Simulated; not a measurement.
# GeMnPd2, HSE06: a self-consistent calculation at fixed positions

Program: an electronic-structure code (development build), plane waves with its own PAW datasets. The cell is a known structure type with other elements put in, at an estimated volume. It was generated, and needn't be a real material.

## Input

Lengths are in Å, energies in eV and positions fractional. Keys for the starting density, mixing and convergence are left out.

```yaml
crystal:
  lattice:
    - [0.0, 3.008319, 3.008319]
    - [3.008319, 0.0, 3.008319]
    - [3.008319, 3.008319, 0.0]
  atoms:
    - { symbol: Ge, position: [0.5, 0.5, 0.5] }
    - { symbol: Mn, position: [0.0, 0.0, 0.0] }
    - { symbol: Pd, position: [0.25, 0.25, 0.25] }
    - { symbol: Pd, position: [0.75, 0.75, 0.75] }
kpoints:
  mp_grid: { grid: [3, 3, 3], shift: [0, 0, 0] }
magnetization:
  spin_polarized: false
scf:
  occupations: { method: fermi_dirac }
hamiltonian:
  pseudopotentials: { kind: paw }
  xc: hse06
basis:
  ecutwfc: 420
```

## Result

The hybrid ran on the mesh above. Its free energy and density were then corrected to a 5×5×5 mesh, by adding the change that a PBE run showed between the two meshes.

- Free energy: -22142.4747 eV per cell, -5535.6187 eV per atom (its zero depends on the PAW datasets)
- Valence electrons: 65
- k-points at the start of the run: 4
- Spin: not polarised

Electrons near each atom are the smooth valence density's integral over a sphere (radii in Å: Ge 1.40, Mn 1.40, Pd 1.40). The spheres may overlap, only waves up to 11 Å⁻¹ are summed, and the values aren't ionic charges.

| Atom | Electrons |
|---|---|
| Ge 1 | 13.17 |
| Mn 2 | 14.57 |
| Pd 3 | 17.67 |
| Pd 4 | 17.67 |

Long-wave Fourier components of the smooth valence density, as the integral over the cell of the density times exp(-iG·r), in electrons:

| h k l | d, Å | Re | Im |
|---|---|---|---|
| 1 1 1 | 3.474 | 0.89 | 0.00 |
| 0 0 1 | 3.474 | 0.89 | 0.00 |
| 0 1 0 | 3.474 | 0.89 | 0.00 |
| 1 0 0 | 3.474 | 0.89 | 0.00 |
| 0 1 1 | 3.008 | -3.34 | 0.00 |
| 1 0 1 | 3.008 | -3.34 | 0.00 |
| 1 1 0 | 3.008 | -3.34 | 0.00 |
| 1 1 2 | 2.127 | 31.8 | 0.00 |
| 1 -1 0 | 2.127 | 31.8 | 0.00 |
| 0 1 -1 | 2.127 | 31.8 | 0.00 |
| 1 0 -1 | 2.127 | 31.8 | 0.00 |
| 1 2 1 | 2.127 | 31.8 | 0.00 |
| 2 1 1 | 2.127 | 31.8 | 0.00 |
| 1 -1 1 | 1.814 | 0.05 | 0.00 |

This state isn't known to be the ground state. Spin polarisation was switched off, and a magnetic state may lie much lower.
